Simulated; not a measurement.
# Se4Pd4, a composed functional: a self-consistent calculation at fixed positions

Program: an electronic-structure code (development build), plane waves with its own PAW datasets. The cell is a known structure type with other elements put in, then strained and with its atoms displaced. It was generated, and needn't be a real material.

## Input

Lengths are in Å, energies in eV and positions fractional. Keys for the starting density, mixing and convergence are left out.

```yaml
crystal:
  lattice:
    - [0.061994, 3.671183, -0.103427]
    - [5.774543, -1.733092, 0.061105]
    - [1.812969, 0.262402, -7.678499]
  atoms:
    - { symbol: Se, position: [0.390836, 0.658885, 0.320343] }
    - { symbol: Se, position: [0.588305, 0.297553, 0.672744] }
    - { symbol: Se, position: [0.423742, 0.764077, 0.728393] }
    - { symbol: Se, position: [0.624713, 0.216973, 0.282632] }
    - { symbol: Pd, position: [0.342012, 0.689988, 0.050931] }
    - { symbol: Pd, position: [0.588117, 0.238844, 0.996467] }
    - { symbol: Pd, position: [0.974969, 0.056214, 0.693479] }
    - { symbol: Pd, position: [0.063405, 0.956085, 0.29313] }
kpoints:
  mp_grid: { grid: [5, 3, 3], shift: [0.5, 0.5, 0.0] }
magnetization:
  spin_polarized: false
scf:
  occupations: { method: fermi_dirac }
  lower_state_search: "off"
hamiltonian:
  pseudopotentials: { kind: paw }
  xc: { exchange: r2scan, correlation: pbe }
basis:
  ecutwfc: 500
```

## Result

- Free energy: -49850.6365 eV per cell, -6231.3296 eV per atom (its zero depends on the PAW datasets)
- Energy extrapolated to zero smearing: -49850.5514 eV per cell
- Valence electrons: 136
- k-points at the start of the run: 23
- Spin: not polarised

Electrons near each atom are the smooth valence density's integral over a sphere (radii in Å: Se 1.40, Pd 1.40). The spheres may overlap, only waves up to 11 Å⁻¹ are summed, and the values aren't ionic charges.

| Atom | Electrons |
|---|---|
| Se 1 | 15.44 |
| Se 2 | 15.33 |
| Se 3 | 15.18 |
| Se 4 | 15.42 |
| Pd 5 | 17.41 |
| Pd 6 | 17.28 |
| Pd 7 | 17.64 |
| Pd 8 | 17.56 |

Long-wave Fourier components of the smooth valence density, as the integral over the cell of the density times exp(-iG·r), in electrons:

| h k l | d, Å | Re | Im |
|---|---|---|---|
| 0 0 1 | 7.672 | 3.88 | -5.40 |
| 0 1 0 | 5.652 | 17.5 | -3.57 |
| 0 1 1 | 5.142 | 0.27 | 3.69 |
| 0 1 -1 | 4.125 | -16.4 | -1.50 |
| 0 0 2 | 3.836 | -35.5 | -8.47 |
| 0 1 2 | 3.573 | -26.5 | -3.61 |
| 1 0 0 | 3.507 | -31.5 | -5.42 |
| 1 -1 0 | 3.466 | -14.2 | 2.11 |
| 1 0 1 | 3.353 | -22.0 | -3.75 |
| 1 -1 -1 | 3.176 | -10.1 | -4.93 |
| 1 -1 1 | 3.141 | -20.4 | 4.45 |
| 1 0 -1 | 3.048 | -4.04 | -2.88 |
| 0 1 -2 | 2.884 | -11.8 | -3.10 |
| 0 2 1 | 2.871 | -25.0 | -9.47 |

This state isn't known to be the ground state.
